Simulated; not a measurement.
# K2Sb2Hf2, PBEsol with spin-orbit coupling: a self-consistent calculation at fixed positions

Program: an electronic-structure code (development build), plane waves with its own PAW datasets. The cell is a known structure type with other elements put in, at an estimated volume. It was generated, and needn't be a real material.

## Input

Lengths are in Å, energies in eV and positions fractional. Keys for the starting density, mixing and convergence are left out.

```yaml
crystal:
  lattice:
    - [4.784746, 0.0, 0.0]
    - [0.0, 4.784746, 0.0]
    - [0.0, 0.0, 8.394237]
  atoms:
    - { symbol: K, position: [0.0, 0.5, 0.656] }
    - { symbol: K, position: [0.5, 0.0, 0.344] }
    - { symbol: Sb, position: [0.0, 0.5, 0.196] }
    - { symbol: Sb, position: [0.5, 0.0, 0.804] }
    - { symbol: Hf, position: [0.0, 0.0, 0.0] }
    - { symbol: Hf, position: [0.5, 0.5, 0.0] }
kpoints:
  mp_grid: { grid: [4, 4, 2], shift: [0.0, 0.0, 0.5] }
magnetization:
  noncollinear: true
  spin_orbit: true
scf:
  occupations: { method: cold, width: 0.1625 }
hamiltonian:
  pseudopotentials: { kind: paw_fr }
  xc: pbesol
basis:
  ecutwfc: 420
```

## Result

- Free energy: -47087.0855 eV per cell, -7847.8476 eV per atom (its zero depends on the PAW datasets)
- Energy extrapolated to zero smearing: -47087.0716 eV per cell
- Valence electrons: 100
- k-points at the start of the run: 6
- Spin: spinor wavefunctions, with every site's spin moment under 0.01 μB

Electrons near each atom are the smooth valence density's integral over a sphere (radii in Å: K 1.40, Sb 1.40, Hf 1.40). The spheres may overlap, only waves up to 11 Å⁻¹ are summed, and the values aren't ionic charges.

| Atom | Electrons |
|---|---|
| K 1 | 7.85 |
| K 2 | 7.85 |
| Sb 3 | 13.30 |
| Sb 4 | 13.30 |
| Hf 5 | 23.91 |
| Hf 6 | 23.91 |

Long-wave Fourier components of the smooth valence density, as its integral over the cell times exp(-iG·r), in electrons:

| h k l | d, Å | Re | Im |
|---|---|---|---|
| 0 0 1 | 8.394 | 49.2 | 0.00 |
| 0 0 2 | 4.197 | 18.9 | 0.00 |
| 0 1 1 | 4.157 | 0.00 | 10.5 |
| 0 1 -1 | 4.157 | 0.00 | -10.5 |
| 1 0 1 | 4.157 | 0.00 | -10.5 |
| 1 0 -1 | 4.157 | 0.00 | 10.5 |
| 1 1 0 | 3.383 | 6.43 | 0.00 |
| 1 -1 0 | 3.383 | 6.43 | 0.00 |
| 0 1 2 | 3.155 | 0.00 | 21.3 |
| 0 1 -2 | 3.155 | 0.00 | -21.3 |
| 1 0 2 | 3.155 | 0.00 | -21.3 |
| 1 0 -2 | 3.155 | 0.00 | 21.3 |
| 1 1 1 | 3.138 | 35.4 | 0.00 |
| 1 1 -1 | 3.138 | 35.4 | 0.00 |

This state isn't known to be the ground state.
